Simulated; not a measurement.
# PdSe2O8Li2, a composed functional: a self-consistent calculation at fixed positions

Program: an electronic-structure code (development build), plane waves with its own PAW datasets. The cell is a known structure type with other elements put in, at an estimated volume. It was generated, and needn't be a real material.

## Input

Lengths are in Å, energies in eV and positions fractional. Keys for the starting density, mixing and convergence are left out.

```yaml
crystal:
  lattice:
    - [4.696545, 0.0, 0.0]
    - [1.873822, 5.392086, 0.0]
    - [0.460052, 1.838913, 6.536486]
  atoms:
    - { symbol: Pd, position: [0.5, 0.0, 0.5] }
    - { symbol: Se, position: [0.11685, 0.6855, 0.71516] }
    - { symbol: Se, position: [0.88315, 0.3145, 0.28484] }
    - { symbol: O, position: [0.2606, 0.7845, 0.5022] }
    - { symbol: O, position: [0.7394, 0.2155, 0.4978] }
    - { symbol: O, position: [0.1031, 0.8636, 0.8513] }
    - { symbol: O, position: [0.8969, 0.1364, 0.1487] }
    - { symbol: O, position: [0.2852, 0.3997, 0.8164] }
    - { symbol: O, position: [0.7148, 0.6003, 0.1836] }
    - { symbol: O, position: [0.2087, 0.3087, 0.3426] }
    - { symbol: O, position: [0.7913, 0.6913, 0.6574] }
    - { symbol: Li, position: [0.8002, 0.2674, 0.81259] }
    - { symbol: Li, position: [0.1998, 0.7326, 0.18741] }
kpoints:
  mp_grid: { grid: [4, 4, 3], shift: [0.0, 0.5, 0.0] }
magnetization:
  spin_polarized: false
scf:
  occupations: { method: fermi_dirac }
  lower_state_search: "off"
hamiltonian:
  pseudopotentials: { kind: paw }
  xc: { exchange: r2scan, correlation: pbesol }
basis:
  ecutwfc: 500
```

## Result

- Free energy: -22924.0049 eV per cell, -1763.3850 eV per atom (its zero depends on the PAW datasets)
- Energy extrapolated to zero smearing: -22924.0049 eV per cell
- Valence electrons: 104
- k-points at the start of the run: 24
- Spin: not polarised

Electrons near each atom are the smooth valence density's integral over a sphere (radii in Å: Pd 1.40, Se 1.40, O 0.95, Li 1.40). The spheres may overlap, only waves up to 11 Å⁻¹ are summed, and the values aren't ionic charges.

| Atom | Electrons |
|---|---|
| Pd 1 | 18.06 |
| Se 2 | 19.75 |
| Se 3 | 19.75 |
| O 4 | 6.02 |
| O 5 | 6.02 |
| O 6 | 6.00 |
| O 7 | 6.00 |
| O 8 | 5.98 |
| O 9 | 5.98 |
| O 10 | 6.01 |
| O 11 | 6.01 |
| Li 12 | 2.55 |
| Li 13 | 2.55 |

Long-wave Fourier components of the smooth valence density, as its integral over the cell times exp(-iG·r), in electrons:

| h k l | d, Å | Re | Im |
|---|---|---|---|
| 0 0 1 | 6.537 | -26.5 | 0.00 |
| 0 1 0 | 5.191 | 0.92 | 0.00 |
| 0 1 1 | 4.737 | -40.6 | 0.00 |
| 1 0 0 | 4.435 | 13.9 | 0.00 |
| 1 1 0 | 4.086 | 3.48 | 0.00 |
| 1 1 1 | 3.803 | -16.4 | 0.00 |
| 1 0 -1 | 3.715 | -4.82 | 0.00 |
| 1 0 1 | 3.627 | 30.6 | 0.00 |
| 0 1 -1 | 3.616 | 14.9 | 0.00 |
| 0 0 2 | 3.268 | -13.9 | 0.00 |
| 1 1 -1 | 3.203 | 39.2 | 0.00 |
| 0 1 2 | 3.181 | 43.0 | 0.00 |
| 1 -1 0 | 2.936 | -27.9 | 0.00 |
| 1 -1 -1 | 2.867 | 7.78 | 0.00 |

This state isn't known to be the ground state.
